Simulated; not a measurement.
# Pr2Ru2Se4O2, PBE: a self-consistent calculation at fixed positions

Program: an electronic-structure code (development build), plane waves with its own PAW datasets. The cell is a known structure type with other elements put in, at an estimated volume. It was generated, and needn't be a real material.

## Input

Lengths are in Å, energies in eV and positions fractional. Keys for the starting density, mixing and convergence are left out.

```yaml
crystal:
  lattice:
    - [4.02657855, 0.0, 0.0]
    - [0.0, 4.0318177, 0.0]
    - [0.0, 0.0, 12.81679428]
  atoms:
    - { symbol: Pr, position: [0.25, 0.25, 0.09587] }
    - { symbol: Pr, position: [0.75, 0.75, 0.90413] }
    - { symbol: Ru, position: [0.25, 0.25, 0.6086] }
    - { symbol: Ru, position: [0.75, 0.75, 0.3914] }
    - { symbol: Se, position: [0.25, 0.25, 0.4125] }
    - { symbol: Se, position: [0.75, 0.75, 0.5875] }
    - { symbol: Se, position: [0.25, 0.25, 0.7944] }
    - { symbol: Se, position: [0.75, 0.75, 0.2056] }
    - { symbol: O, position: [0.75, 0.25, 0.0] }
    - { symbol: O, position: [0.25, 0.75, 0.0] }
kpoints:
  mp_grid: { grid: [5, 5, 2], shift: [0.0, 0.0, 0.0] }
magnetization:
  spin_polarized: true
scf:
  occupations: { method: fermi_dirac }
hamiltonian:
  pseudopotentials: { kind: paw }
  xc: pbe
basis:
  ecutwfc: 420
```

## Result

- Free energy: -48645.8323 eV per cell, -4864.5832 eV per atom (its zero depends on the PAW datasets)
- Energy extrapolated to zero smearing: -48645.5133 eV per cell
- Valence electrons: 134
- k-points at the start of the run: 18
- Spin: collinear
- Total spin moment of the cell: about 6.0 μB

Electrons near each atom are the smooth valence density's integral over a sphere (radii in Å: Pr 1.40, Ru 1.40, Se 1.40, O 0.95). The spheres may overlap, only waves up to 11 Å⁻¹ are summed, and the values aren't ionic charges. The spin moments are the program's own, from other spheres that don't overlap.

| Atom | Electrons | Spin moment, μB |
|---|---|---|
| Pr 1 | 10.42 | 1.71 |
| Pr 2 | 10.42 | 1.71 |
| Ru 3 | 14.83 | 0.96 |
| Ru 4 | 14.83 | 0.96 |
| Se 5 | 14.89 | 0.00 |
| Se 6 | 14.89 | 0.00 |
| Se 7 | 15.11 | 0.00 |
| Se 8 | 15.11 | 0.00 |
| O 9 | 5.67 | -0.06 |
| O 10 | 5.67 | -0.06 |

Long-wave Fourier components of the smooth valence density, as its integral over the cell times exp(-iG·r), in electrons:

| h k l | d, Å | Re | Im |
|---|---|---|---|
| 0 0 1 | 12.817 | -10.0 | 0.00 |
| 0 0 2 | 6.408 | 13.1 | 0.00 |
| 0 0 3 | 4.272 | 0.57 | 0.00 |
| 0 1 1 | 3.846 | 17.2 | 0.00 |
| 0 1 -1 | 3.846 | -17.2 | 0.00 |
| 1 0 1 | 3.841 | 17.2 | 0.00 |
| 1 0 -1 | 3.841 | -17.2 | 0.00 |
| 0 1 2 | 3.413 | 0.15 | 0.00 |
| 0 1 -2 | 3.413 | -0.15 | 0.00 |
| 1 0 2 | 3.409 | 0.16 | 0.00 |
| 1 0 -2 | 3.409 | -0.16 | 0.00 |
| 0 0 4 | 3.204 | -21.6 | 0.00 |
| 0 1 3 | 2.932 | -29.5 | 0.00 |
| 0 1 -3 | 2.932 | 29.5 | 0.00 |

A later search on this cell and these settings reached a state 2.0 meV per atom lower, so the state above isn't the ground state. An open f shell has many self-consistent states, and a run often ends in a higher one.
